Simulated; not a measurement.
# Mg8F23K8, r2SCAN: a self-consistent calculation at fixed positions

Program: an electronic-structure code (development build), plane waves with its own PAW datasets. The cell is a crystal's, with a point defect. It was generated, and needn't be a real material.

## Input

Lengths are in Å, energies in eV and positions fractional. Keys for the starting density, mixing and convergence are left out.

```yaml
crystal:
  lattice:
    - [8.08368414, 0.0, 0.0]
    - [0.0, 8.08368414, 0.0]
    - [0.0, 0.0, 8.08368414]
  atoms:
    - { symbol: Mg, position: [0.0, 0.0, 0.0] }
    - { symbol: Mg, position: [0.0, 0.0, 0.5] }
    - { symbol: Mg, position: [0.0, 0.5, 0.0] }
    - { symbol: Mg, position: [0.0, 0.5, 0.5] }
    - { symbol: Mg, position: [0.5, 0.0, 0.0] }
    - { symbol: Mg, position: [0.5, 0.0, 0.5] }
    - { symbol: Mg, position: [0.5, 0.5, 0.010486152], spin: 0.5 }
    - { symbol: Mg, position: [0.5, 0.5, 0.489513848], spin: 0.5 }
    - { symbol: F, position: [0.25, 0.0, 0.0] }
    - { symbol: F, position: [0.25, 0.0, 0.5] }
    - { symbol: F, position: [0.25, 0.5, 0.0] }
    - { symbol: F, position: [0.25, 0.5, 0.5] }
    - { symbol: F, position: [0.75, 0.0, 0.0] }
    - { symbol: F, position: [0.75, 0.0, 0.5] }
    - { symbol: F, position: [0.75, 0.5, 0.0] }
    - { symbol: F, position: [0.75, 0.5, 0.5] }
    - { symbol: F, position: [0.0, 0.25, 0.0] }
    - { symbol: F, position: [0.0, 0.25, 0.5] }
    - { symbol: F, position: [0.0, 0.75, 0.0] }
    - { symbol: F, position: [0.0, 0.75, 0.5] }
    - { symbol: F, position: [0.5, 0.25, 0.0] }
    - { symbol: F, position: [0.5, 0.25, 0.5] }
    - { symbol: F, position: [0.5, 0.75, 0.0] }
    - { symbol: F, position: [0.5, 0.75, 0.5] }
    - { symbol: F, position: [0.0, 0.0, 0.25] }
    - { symbol: F, position: [0.0, 0.0, 0.75] }
    - { symbol: F, position: [0.0, 0.5, 0.25] }
    - { symbol: F, position: [0.0, 0.5, 0.75] }
    - { symbol: F, position: [0.5, 0.0, 0.25] }
    - { symbol: F, position: [0.5, 0.0, 0.75] }
    - { symbol: F, position: [0.5, 0.5, 0.25] }
    - { symbol: K, position: [0.25, 0.25, 0.25] }
    - { symbol: K, position: [0.25, 0.25, 0.75] }
    - { symbol: K, position: [0.25, 0.75, 0.25] }
    - { symbol: K, position: [0.25, 0.75, 0.75] }
    - { symbol: K, position: [0.75, 0.25, 0.25] }
    - { symbol: K, position: [0.75, 0.25, 0.75] }
    - { symbol: K, position: [0.75, 0.75, 0.25] }
    - { symbol: K, position: [0.75, 0.75, 0.75] }
kpoints:
  mp_grid: { grid: [3, 3, 3], shift: [0.0, 0.0, 0.0] }
magnetization:
  spin_polarized: true
scf:
  occupations: { method: fermi_dirac, width: 0.0558 }
hamiltonian:
  pseudopotentials: { kind: paw }
  xc: r2scan
basis:
  ecutwfc: 500
```

## Result

- Free energy: -46444.3787 eV per cell, -1190.8815 eV per atom (its zero depends on the PAW datasets)
- Energy extrapolated to zero smearing: -46444.3787 eV per cell
- Valence electrons: 313
- k-points at the start of the run: 6
- Spin: collinear

Electrons near each atom are the smooth valence density's integral over a sphere (radii in Å: Mg 1.40, F 0.96, K 1.40). The spheres may overlap, only waves up to 11 Å⁻¹ are summed, and the values aren't ionic charges. The spin moments are the program's own, from other spheres that don't overlap.

| Atom | Electrons | Spin moment, μB |
|---|---|---|
| Mg 1 | 9.68 | 0.00 |
| Mg 2 | 9.68 | 0.00 |
| Mg 3 | 9.68 | 0.00 |
| Mg 4 | 9.68 | 0.00 |
| Mg 5 | 9.68 | 0.00 |
| Mg 6 | 9.68 | 0.00 |
| Mg 7 | 9.61 | -0.02 |
| Mg 8 | 9.61 | -0.02 |
| F 9 | 6.77 | 0.00 |
| F 10 | 6.77 | 0.00 |
| F 11 | 6.77 | -0.01 |
| F 12 | 6.77 | -0.01 |
| F 13 | 6.77 | 0.00 |
| F 14 | 6.77 | 0.00 |
| F 15 | 6.77 | -0.01 |
| F 16 | 6.77 | -0.01 |
| F 17 | 6.77 | 0.00 |
| F 18 | 6.77 | 0.00 |
| F 19 | 6.77 | 0.00 |
| F 20 | 6.77 | 0.00 |
| F 21 | 6.77 | -0.01 |
| F 22 | 6.77 | -0.01 |
| F 23 | 6.77 | -0.01 |
| F 24 | 6.77 | -0.01 |
| F 25 | 6.77 | 0.00 |
| F 26 | 6.77 | 0.00 |
| F 27 | 6.77 | 0.00 |
| F 28 | 6.77 | 0.00 |
| F 29 | 6.77 | 0.00 |
| F 30 | 6.77 | 0.00 |
| F 31 | 6.80 | 0.00 |
| K 32 | 7.84 | 0.00 |
| K 33 | 7.85 | -0.01 |
| K 34 | 7.84 | 0.00 |
| K 35 | 7.85 | -0.01 |
| K 36 | 7.84 | 0.00 |
| K 37 | 7.85 | -0.01 |
| K 38 | 7.84 | 0.00 |
| K 39 | 7.85 | -0.01 |

Long-wave Fourier components of the smooth valence density, as its integral over the cell times exp(-iG·r), in electrons:

| h k l | d, Å | Re | Im |
|---|---|---|---|
| 0 0 1 | 8.084 | 0.00 | -7.91 |
| 0 1 0 | 8.084 | 6.78 | 0.00 |
| 1 0 0 | 8.084 | 6.78 | 0.00 |
| 0 1 1 | 5.716 | 0.00 | 7.64 |
| 0 1 -1 | 5.716 | 0.00 | -7.64 |
| 1 0 1 | 5.716 | 0.00 | 7.64 |
| 1 0 -1 | 5.716 | 0.00 | -7.64 |
| 1 1 0 | 5.716 | -6.55 | 0.00 |
| 1 -1 0 | 5.716 | -6.55 | 0.00 |
| 1 1 1 | 4.667 | 0.00 | -7.37 |
| 1 1 -1 | 4.667 | 0.00 | 7.37 |
| 1 -1 1 | 4.667 | 0.00 | -7.37 |
| 1 -1 -1 | 4.667 | 0.00 | 7.37 |
| 0 0 2 | 4.042 | 68.6 | 0.00 |

This state isn't known to be the ground state.
